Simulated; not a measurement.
# Li2FeCl4, r2SCAN: a self-consistent calculation at fixed positions

Program: an electronic-structure code (development build), plane waves with its own PAW datasets. The cell is a known structure type with other elements put in, at an estimated volume. It was generated, and needn't be a real material.

## Input

Lengths are in Å, energies in eV and positions fractional. Keys for the starting density, mixing and convergence are left out.

```yaml
crystal:
  lattice:
    - [0.0, 4.55998337, 0.0]
    - [4.55998337, 0.0, 0.0]
    - [2.27999169, 2.27999169, -7.31677864]
  atoms:
    - { symbol: Li, position: [0.357, 0.357, 0.286] }
    - { symbol: Li, position: [0.643, 0.643, 0.714] }
    - { symbol: Fe, position: [0.0, 0.0, 0.0] }
    - { symbol: Cl, position: [0.149, 0.149, 0.702] }
    - { symbol: Cl, position: [0.851, 0.851, 0.298] }
    - { symbol: Cl, position: [0.5, 0.0, 0.0] }
    - { symbol: Cl, position: [0.0, 0.5, 0.0] }
kpoints:
  mp_grid: { grid: [4, 4, 3], shift: [0.0, 0.0, 0.0] }
magnetization:
  spin_polarized: false
scf:
  occupations: { method: gaussian, width: 0.207 }
  lower_state_search: "off"
hamiltonian:
  pseudopotentials: { kind: paw }
  xc: r2scan
basis:
  ecutwfc: 500
```

## Result

- Free energy: -9237.9892 eV per cell, -1319.7127 eV per atom (its zero depends on the PAW datasets)
- Energy extrapolated to zero smearing: -9237.9862 eV per cell
- Valence electrons: 50
- k-points at the start of the run: 17
- Spin: not polarised

Electrons near each atom are the smooth valence density's integral over a sphere (radii in Å: Li 1.40, Fe 1.40, Cl 1.28). The spheres may overlap, only waves up to 11 Å⁻¹ are summed, and the values aren't ionic charges.

| Atom | Electrons |
|---|---|
| Li 1 | 2.12 |
| Li 2 | 2.12 |
| Fe 3 | 16.16 |
| Cl 4 | 6.31 |
| Cl 5 | 6.31 |
| Cl 6 | 6.37 |
| Cl 7 | 6.37 |

Long-wave Fourier components of the smooth valence density, as its integral over the cell times exp(-iG·r), in electrons:

| h k l | d, Å | Re | Im |
|---|---|---|---|
| 0 0 1 | 7.317 | 22.6 | 0.00 |
| 0 1 0 | 4.354 | 16.9 | 0.00 |
| 0 1 1 | 4.354 | 16.9 | 0.00 |
| 1 0 0 | 4.354 | 16.9 | 0.00 |
| 1 0 1 | 4.354 | 16.9 | 0.00 |
| 0 0 2 | 3.658 | 10.6 | 0.00 |
| 0 1 2 | 3.331 | 7.54 | 0.00 |
| 0 1 -1 | 3.331 | 7.54 | 0.00 |
| 1 0 2 | 3.331 | 7.54 | 0.00 |
| 1 0 -1 | 3.331 | 7.54 | 0.00 |
| 1 -1 0 | 3.224 | 15.4 | 0.00 |
| 1 1 1 | 3.224 | 15.4 | 0.00 |
| 1 1 0 | 2.951 | 1.63 | 0.00 |
| 1 1 2 | 2.951 | 1.63 | 0.00 |

This state isn't known to be the ground state.
